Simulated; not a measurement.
# WBr6Bi2, r2SCAN: a self-consistent calculation at fixed positions

Program: an electronic-structure code (development build), plane waves with its own PAW datasets. The cell is a known structure type with other elements put in, then strained and with its atoms displaced. It was generated, and needn't be a real material.

## Input

Lengths are in Å, energies in eV and positions fractional. Keys for the starting density, mixing and convergence are left out.

```yaml
crystal:
  lattice:
    - [-0.018294, 5.200039, 5.201219]
    - [5.281001, -0.08771, 5.270636]
    - [5.200651, 5.189106, -0.00736]
  atoms:
    - { symbol: W, position: [0.008216, 0.99224, 0.001455] }
    - { symbol: Br, position: [0.779842, 0.229312, 0.230613] }
    - { symbol: Br, position: [0.242708, 0.763896, 0.231306] }
    - { symbol: Br, position: [0.233867, 0.773428, 0.771813] }
    - { symbol: Br, position: [0.775148, 0.235726, 0.755914] }
    - { symbol: Br, position: [0.228375, 0.238337, 0.767692] }
    - { symbol: Br, position: [0.749188, 0.77563, 0.236779] }
    - { symbol: Bi, position: [0.245738, 0.253118, 0.245164] }
    - { symbol: Bi, position: [0.746577, 0.74739, 0.758613] }
kpoints:
  mp_grid: { grid: [3, 3, 3], shift: [0.5, 0.0, 0.0] }
magnetization:
  spin_polarized: false
scf:
  occupations: { method: gaussian, width: 0.0407 }
  lower_state_search: "off"
hamiltonian:
  pseudopotentials: { kind: paw }
  xc: r2scan
basis:
  ecutwfc: 500
```

## Result

- Free energy: -51977.0921 eV per cell, -5775.2325 eV per atom (its zero depends on the PAW datasets)
- Energy extrapolated to zero smearing: -51977.0888 eV per cell
- Valence electrons: 86
- k-points at the start of the run: 14
- Spin: not polarised

Electrons near each atom are the smooth valence density's integral over a sphere (radii in Å: W 1.40, Br 1.40, Bi 1.40). The spheres may overlap, only waves up to 11 Å⁻¹ are summed, and the values aren't ionic charges.

| Atom | Electrons |
|---|---|
| W 1 | 12.59 |
| Br 2 | 6.13 |
| Br 3 | 6.13 |
| Br 4 | 6.18 |
| Br 5 | 6.10 |
| Br 6 | 6.13 |
| Br 7 | 6.10 |
| Bi 8 | 12.52 |
| Bi 9 | 12.52 |

Long-wave Fourier components of the smooth valence density, as its integral over the cell times exp(-iG·r), in electrons:

| h k l | d, Å | Re | Im |
|---|---|---|---|
| 0 1 0 | 6.145 | 15.1 | 0.47 |
| 1 0 0 | 6.038 | 15.1 | -0.65 |
| 0 0 1 | 6.021 | 16.0 | -0.10 |
| 1 1 1 | 6.010 | 14.3 | -0.24 |
| 0 1 1 | 5.249 | -1.55 | 0.75 |
| 1 1 0 | 5.239 | -1.76 | -1.95 |
| 1 0 1 | 5.237 | -1.79 | -0.73 |
| 1 -1 0 | 3.743 | 20.4 | 1.17 |
| 0 1 -1 | 3.731 | 20.2 | 1.25 |
| 1 2 1 | 3.730 | 20.4 | 1.16 |
| 1 0 -1 | 3.687 | 20.2 | -0.83 |
| 2 1 1 | 3.677 | 20.0 | -0.79 |
| 1 1 2 | 3.673 | 20.2 | 0.08 |
| 0 2 1 | 3.195 | 6.62 | 0.69 |

This state isn't known to be the ground state.
